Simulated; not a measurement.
# F6VHf, r2SCAN +U: a self-consistent calculation at fixed positions

Program: an electronic-structure code (development build), plane waves with its own PAW datasets. The cell matches entry 1532184 of the Crystallography Open Database, at 1.001 times its volume per atom.

## Input

Lengths are in Å, energies in eV and positions fractional. Keys for the starting density, mixing and convergence are left out.

```yaml
crystal:
  lattice:
    - [0.0, 4.0220454, 4.0220454]
    - [4.0220454, 0.0, 4.0220454]
    - [4.0220454, 4.0220454, 0.0]
  atoms:
    - { symbol: F, position: [0.24491, 0.24491, 0.75509] }
    - { symbol: F, position: [0.75509, 0.75509, 0.24491] }
    - { symbol: F, position: [0.75509, 0.24491, 0.24491] }
    - { symbol: F, position: [0.24491, 0.75509, 0.75509] }
    - { symbol: F, position: [0.24491, 0.75509, 0.24491] }
    - { symbol: F, position: [0.75509, 0.24491, 0.75509] }
    - { symbol: V, position: [0.5, 0.5, 0.5] }
    - { symbol: Hf, position: [0.0, 0.0, 0.0] }
kpoints:
  mp_grid: { grid: [4, 4, 4], shift: [0.0, 0.0, 0.0] }
magnetization:
  spin_polarized: true
scf:
  occupations: { method: tetrahedron }
hamiltonian:
  pseudopotentials: { kind: paw }
  xc: r2scan
  hubbard:
    projectors: all-electron-ortho-atomic
    sites: [{ species: V, l: d, u_eff: 5.52 }]
basis:
  ecutwfc: 500
```

## Result

- Free energy: -23519.4865 eV per cell, -2939.9358 eV per atom (its zero depends on the PAW datasets)
- Valence electrons: 81
- k-points at the start of the run: 8
- Spin: collinear
- Total spin moment of the cell: about 3.0 μB

Electrons near each atom are the smooth valence density's integral over a sphere (radii in Å: F 0.96, V 1.40, Hf 1.40). The spheres may overlap, only waves up to 11 Å⁻¹ are summed, and the values aren't ionic charges. The spin moments are the program's own, from other spheres that don't overlap.

| Atom | Electrons | Spin moment, μB |
|---|---|---|
| F 1 | 6.82 | 0.01 |
| F 2 | 6.82 | 0.01 |
| F 3 | 6.82 | 0.01 |
| F 4 | 6.82 | 0.01 |
| F 5 | 6.82 | 0.01 |
| F 6 | 6.82 | 0.01 |
| V 7 | 12.25 | 2.28 |
| Hf 8 | 24.68 | 0.01 |

Eigenvalues of the Hubbard occupation matrices (spin up; spin down):

- V 7 3d: 0.09 0.09 0.99 0.99 0.99; 0.02 0.02 0.02 0.08 0.08

Long-wave Fourier components of the smooth valence density, as its integral over the cell times exp(-iG·r), in electrons:

| h k l | d, Å | Re | Im |
|---|---|---|---|
| 0 0 1 | 4.644 | 12.0 | 0.00 |
| 0 1 0 | 4.644 | 12.0 | 0.00 |
| 1 0 0 | 4.644 | 12.0 | 0.00 |
| 1 1 1 | 4.644 | 12.0 | 0.00 |
| 0 1 1 | 4.022 | 42.2 | 0.00 |
| 1 0 1 | 4.022 | 42.2 | 0.00 |
| 1 1 0 | 4.022 | 42.2 | 0.00 |
| 1 2 1 | 2.844 | 14.1 | 0.00 |
| 2 1 1 | 2.844 | 14.1 | 0.00 |
| 0 1 -1 | 2.844 | 14.1 | 0.00 |
| 1 0 -1 | 2.844 | 14.1 | 0.00 |
| 1 1 2 | 2.844 | 14.1 | 0.00 |
| 1 -1 0 | 2.844 | 14.1 | 0.00 |
| 0 1 2 | 2.425 | 7.41 | 0.00 |

This state isn't known to be the ground state.
